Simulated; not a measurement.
# IrSe, r2SCAN +U with spin-orbit coupling: a self-consistent calculation at fixed positions

Program: an electronic-structure code (development build), plane waves with its own PAW datasets. The cell is a known structure type with other elements put in, at an estimated volume. It was generated, and needn't be a real material.

## Input

Lengths are in Å, energies in eV and positions fractional. Keys for the starting density, mixing and convergence are left out.

```yaml
crystal:
  lattice:
    - [0.0, 2.658807, 2.658807]
    - [2.658807, 0.0, 2.658807]
    - [2.658807, 2.658807, 0.0]
  atoms:
    - { symbol: Ir, position: [0.0, 0.0, 0.0], spin: 1, spin_axis: [-0.03107, 0.64409, 0.76432] }
    - { symbol: Se, position: [0.5, 0.5, 0.5] }
kpoints:
  mp_grid: { grid: [6, 6, 6], shift: [0.0, 0.0, 0.0] }
magnetization:
  noncollinear: true
  spin_orbit: true
scf:
  occupations: { method: fermi_dirac }
hamiltonian:
  pseudopotentials: { kind: paw_fr }
  xc: r2scan
  hubbard:
    projectors: all-electron-ortho-atomic
    sites: [{ species: Ir, l: d, u_eff: 3.95 }]
basis:
  ecutwfc: 500
```

## Result

- Free energy: -17395.6707 eV per cell, -8697.8353 eV per atom (its zero depends on the PAW datasets)
- Energy extrapolated to zero smearing: -17395.6575 eV per cell
- Valence electrons: 33
- k-points at the start of the run: 112
- Spin: spinor wavefunctions
- Total spin moment of the cell: about (0.0, 0.6, 0.7) μB

Electrons near each atom are the smooth valence density's integral over a sphere (radii in Å: Ir 1.40, Se 1.40). The spheres may overlap, only waves up to 11 Å⁻¹ are summed, and the values aren't ionic charges. The spin moments are the program's own, under a smooth weight round each atom that overlaps its neighbours', so an atom can show some of a neighbour's spin and they needn't add up to the total.

| Atom | Electrons | Spin moment (x, y, z), μB |
|---|---|---|
| Ir 1 | 15.81 | -0.03, 0.54, 0.64 |
| Se 2 | 15.20 | 0.00, -0.05, -0.06 |

Eigenvalues of the Hubbard occupation matrices (spin and orbital together):

- Ir 1 5d: 0.24 0.24 0.80 0.80 0.97 0.98 0.98 0.98 0.99 0.99

Long-wave Fourier components of the smooth valence density, as its integral over the cell times exp(-iG·r), in electrons:

| h k l | d, Å | Re | Im |
|---|---|---|---|
| 0 0 1 | 3.070 | -0.79 | 0.00 |
| 0 1 0 | 3.070 | -0.79 | 0.00 |
| 1 0 0 | 3.070 | -0.79 | 0.00 |
| 1 1 1 | 3.070 | -0.79 | 0.00 |
| 0 1 1 | 2.659 | 18.7 | 0.00 |
| 1 0 1 | 2.659 | 18.7 | 0.00 |
| 1 1 0 | 2.659 | 18.7 | 0.00 |
| 1 2 1 | 1.880 | 12.4 | 0.00 |
| 2 1 1 | 1.880 | 12.4 | 0.00 |
| 0 1 -1 | 1.880 | 12.4 | 0.00 |
| 1 0 -1 | 1.880 | 12.4 | 0.00 |
| 1 1 2 | 1.880 | 12.4 | 0.00 |
| 1 -1 0 | 1.880 | 12.4 | 0.00 |
| 1 1 -1 | 1.603 | -2.59 | 0.00 |

This state isn't known to be the ground state.
